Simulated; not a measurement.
# Ga4Ni2Y2, PBE: a self-consistent calculation at fixed positions

Program: an electronic-structure code (development build), plane waves with its own PAW datasets. The cell is strained, with displaced atoms. It was generated, and needn't be a real material.

## Input

Lengths are in Å, energies in eV and positions fractional. Keys for the starting density, mixing and convergence are left out.

```yaml
crystal:
  lattice:
    - [4.222324, -0.010237, -0.016825]
    - [2.123614, -4.903399, -0.059442]
    - [0.026963, -0.067227, -6.633912]
  atoms:
    - { symbol: Ga, position: [0.338648, 0.257205, 0.933765] }
    - { symbol: Ga, position: [0.591464, 0.741017, 0.452593] }
    - { symbol: Ga, position: [0.63783, 0.684654, 0.061386] }
    - { symbol: Ga, position: [0.343357, 0.276715, 0.499018] }
    - { symbol: Ni, position: [0.795877, 0.367353, 0.75712] }
    - { symbol: Ni, position: [0.185813, 0.634781, 0.255016] }
    - { symbol: "Y", position: [0.064238, 0.878613, 0.732871] }
    - { symbol: "Y", position: [0.921274, 0.118773, 0.277416] }
kpoints:
  mp_grid: { grid: [5, 4, 3], shift: [0.0, 0.0, 0.0] }
magnetization:
  spin_polarized: false
scf:
  occupations: { method: cold, width: 0.0157 }
  lower_state_search: "off"
hamiltonian:
  pseudopotentials: { kind: paw }
  xc: pbe
basis:
  ecutwfc: 420
```

## Result

- Free energy: -34512.1332 eV per cell, -4314.0166 eV per atom (its zero depends on the PAW datasets)
- Energy extrapolated to zero smearing: -34512.1331 eV per cell
- Valence electrons: 110
- k-points at the start of the run: 31
- Spin: not polarised

Electrons near each atom are the smooth valence density's integral over a sphere (radii in Å: Ga 1.40, Ni 1.38, Y 1.40). The spheres may overlap, only waves up to 11 Å⁻¹ are summed, and the values aren't ionic charges.

| Atom | Electrons |
|---|---|
| Ga 1 | 12.08 |
| Ga 2 | 12.31 |
| Ga 3 | 12.17 |
| Ga 4 | 12.29 |
| Ni 5 | 17.81 |
| Ni 6 | 17.97 |
| Y 7 | 9.05 |
| Y 8 | 9.16 |

Long-wave Fourier components of the smooth valence density, as its integral over the cell times exp(-iG·r), in electrons:

| h k l | d, Å | Re | Im |
|---|---|---|---|
| 0 0 1 | 6.633 | -3.72 | -3.18 |
| 0 1 0 | 4.897 | -17.2 | -0.54 |
| 0 1 1 | 3.979 | 20.6 | 0.47 |
| 0 1 -1 | 3.902 | -27.5 | -2.24 |
| 1 1 0 | 3.884 | 1.74 | -3.91 |
| 1 0 0 | 3.870 | -3.94 | -2.74 |
| 1 1 1 | 3.375 | 12.8 | -1.60 |
| 1 0 -1 | 3.344 | 15.5 | 1.75 |
| 1 0 1 | 3.342 | -13.2 | 4.57 |
| 1 1 -1 | 3.329 | -14.9 | -3.49 |
| 0 0 2 | 3.316 | -8.90 | 8.86 |
| 0 1 2 | 2.772 | 15.5 | -0.85 |
| 0 1 -2 | 2.720 | -3.01 | -2.69 |
| 1 2 0 | 2.589 | 7.21 | 6.76 |

This state isn't known to be the ground state.
